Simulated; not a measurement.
# VHgF3NiNaH3, BLYP +U: a self-consistent calculation at fixed positions

Program: an electronic-structure code (development build), plane waves with its own PAW datasets. The cell is a stack of two films. It was generated, and needn't be a real material.

## Input

Lengths are in Å, energies in eV and positions fractional. Keys for the starting density, mixing and convergence are left out.

```yaml
crystal:
  lattice:
    - [3.809278, -0.000418, -0.015603]
    - [-0.000418, 3.802922, 0.003408]
    - [-0.034583, 0.007553, 8.376083]
  atoms:
    - { symbol: V, position: [0.245253, 0.506548, 0.433744], spin: 2.0 }
    - { symbol: Hg, position: [0.716723, 0.017665, 0.137439] }
    - { symbol: F, position: [0.748435, 0.478762, 0.130899] }
    - { symbol: F, position: [0.742134, 0.995595, 0.398365] }
    - { symbol: F, position: [0.247128, 0.982972, 0.104573] }
    - { symbol: Ni, position: [0.740778, 0.58762, 0.889505], spin: 2.0 }
    - { symbol: Na, position: [0.266434, 0.075662, 0.723022] }
    - { symbol: H, position: [0.735769, 0.050314, 0.88718] }
    - { symbol: H, position: [0.776188, 0.532025, 0.701718] }
    - { symbol: H, position: [0.227071, 0.534288, 0.87986] }
kpoints:
  mp_grid: { grid: [5, 5, 2], shift: [0.0, 0.5, 0.0] }
magnetization:
  spin_polarized: true
scf:
  occupations: { method: fermi_dirac, width: 0.0559 }
hamiltonian:
  pseudopotentials: { kind: paw }
  xc: blyp
  hubbard:
    projectors: all-electron-ortho-atomic
    sites:
      - { species: Ni, l: d, u: 3.33, j: 0.41 }
      - { species: V, l: d, u: 7.16, j: 0.51 }
basis:
  ecutwfc: 420
```

## Result

- Free energy: -26565.3809 eV per cell, -2656.5381 eV per atom (its zero depends on the PAW datasets)
- Energy extrapolated to zero smearing: -26565.3737 eV per cell
- Valence electrons: 84
- k-points at the start of the run: 26
- Spin: collinear
- Total spin moment of the cell: about 4.6 μB

Electrons near each atom are the smooth valence density's integral over a sphere (radii in Å: V 1.40, Hg 1.40, F 0.96, Ni 1.38, Na 1.40, H 0.66). The spheres may overlap, only waves up to 11 Å⁻¹ are summed, and the values aren't ionic charges. The spin moments are the program's own, from other spheres that don't overlap.

| Atom | Electrons | Spin moment, μB |
|---|---|---|
| V 1 | 11.70 | 3.29 |
| Hg 2 | 19.85 | 0.00 |
| F 3 | 6.99 | 0.02 |
| F 4 | 6.68 | 0.03 |
| F 5 | 6.90 | 0.01 |
| Ni 6 | 17.70 | 0.41 |
| Na 7 | 8.30 | 0.01 |
| H 8 | 0.66 | -0.01 |
| H 9 | 0.65 | -0.03 |
| H 10 | 0.63 | -0.02 |

Long-wave Fourier components of the smooth valence density, as its integral over the cell times exp(-iG·r), in electrons:

| h k l | d, Å | Re | Im |
|---|---|---|---|
| 0 0 1 | 8.376 | 18.6 | -10.5 |
| 0 0 2 | 4.188 | 2.47 | 0.07 |
| 1 0 0 | 3.809 | -4.41 | 19.2 |
| 0 1 0 | 3.803 | 3.81 | 3.46 |
| 1 0 -1 | 3.478 | -9.98 | 22.8 |
| 0 1 1 | 3.465 | 0.32 | -7.35 |
| 0 1 -1 | 3.460 | 6.06 | 16.8 |
| 1 0 1 | 3.457 | 5.25 | 24.9 |
| 1 0 -2 | 2.829 | 3.09 | -1.34 |
| 0 1 2 | 2.818 | -20.3 | -20.4 |
| 0 1 -2 | 2.813 | -1.37 | 29.5 |
| 1 0 2 | 2.806 | -1.30 | 2.15 |
| 0 0 3 | 2.792 | -20.6 | -20.3 |
| 1 -1 0 | 2.692 | 3.90 | -2.12 |

This state isn't known to be the ground state.
